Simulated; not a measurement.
# Ba2WO6Fe, PBE +U: a self-consistent calculation at fixed positions

Program: an electronic-structure code (development build), plane waves with its own PAW datasets. The cell is strained, with displaced atoms. It was generated, and needn't be a real material.

## Input

Lengths are in Å, energies in eV and positions fractional. Keys for the starting density, mixing and convergence are left out.

```yaml
crystal:
  lattice:
    - [0.126247, 4.052878, 4.285279]
    - [4.307297, 0.117162, 4.294363]
    - [4.262523, 4.017188, 0.161937]
  atoms:
    - { symbol: Ba, position: [0.260416, 0.231202, 0.273999] }
    - { symbol: Ba, position: [0.714322, 0.79, 0.707422] }
    - { symbol: W, position: [0.010226, 0.034404, 0.953625] }
    - { symbol: O, position: [0.800909, 0.204196, 0.237251] }
    - { symbol: O, position: [0.230654, 0.802655, 0.200503] }
    - { symbol: O, position: [0.25376, 0.702252, 0.821833] }
    - { symbol: O, position: [0.786618, 0.2504, 0.724826] }
    - { symbol: O, position: [0.224335, 0.260828, 0.751127] }
    - { symbol: O, position: [0.757987, 0.791882, 0.235118] }
    - { symbol: Fe, position: [0.452286, 0.523743, 0.522038] }
kpoints:
  mp_grid: { grid: [4, 4, 4], shift: [0.0, 0.5, 0.0] }
magnetization:
  spin_polarized: true
scf:
  occupations: { method: fermi_dirac, width: 0.0414 }
hamiltonian:
  pseudopotentials: { kind: paw }
  xc: pbe
  hubbard:
    projectors: all-electron-ortho-atomic
    sites:
      - { species: Fe, l: d, u_eff: 4.69 }
      - { species: W, l: d, u_eff: 1.2 }
      - { species: O, l: p, u_eff: 5.03 }
    double_counting: amf
basis:
  ecutwfc: 420
```

## Result

- Free energy: -30178.5884 eV per cell, -3017.8588 eV per atom (its zero depends on the PAW datasets)
- Energy extrapolated to zero smearing: -30178.5884 eV per cell
- Valence electrons: 86
- k-points at the start of the run: 32
- Spin: collinear, with every site's spin moment under 0.01 μB

Electrons near each atom are the smooth valence density's integral over a sphere (radii in Å: Ba 1.40, W 1.40, O 0.95, Fe 1.40). The spheres may overlap, only waves up to 11 Å⁻¹ are summed, and the values aren't ionic charges.

| Atom | Electrons |
|---|---|
| Ba 1 | 7.41 |
| Ba 2 | 7.42 |
| W 3 | 13.65 |
| O 4 | 5.69 |
| O 5 | 5.77 |
| O 6 | 5.69 |
| O 7 | 5.80 |
| O 8 | 5.78 |
| O 9 | 5.65 |
| Fe 10 | 15.20 |

Long-wave Fourier components of the smooth valence density, as its integral over the cell times exp(-iG·r), in electrons:

| h k l | d, Å | Re | Im |
|---|---|---|---|
| 1 1 1 | 4.925 | 2.78 | -0.06 |
| 0 1 0 | 4.737 | 1.61 | -0.65 |
| 1 0 0 | 4.735 | 0.09 | -5.05 |
| 0 0 1 | 4.678 | -2.01 | 4.13 |
| 0 1 1 | 4.219 | 21.7 | -4.60 |
| 1 1 0 | 4.204 | 21.3 | -0.72 |
| 1 0 1 | 3.974 | 22.0 | -1.62 |
| 1 2 1 | 3.039 | 16.8 | -4.44 |
| 2 1 1 | 2.942 | 15.2 | 2.38 |
| 1 1 2 | 2.920 | 16.0 | 1.08 |
| 1 0 -1 | 2.920 | 14.5 | -0.26 |
| 1 -1 0 | 2.866 | 15.1 | 11.6 |
| 0 1 -1 | 2.836 | 13.7 | 4.92 |
| 2 2 1 | 2.583 | -7.42 | -3.07 |

A later search on this cell and these settings reached a state 2.0 meV per atom lower, so the state above isn't the ground state.
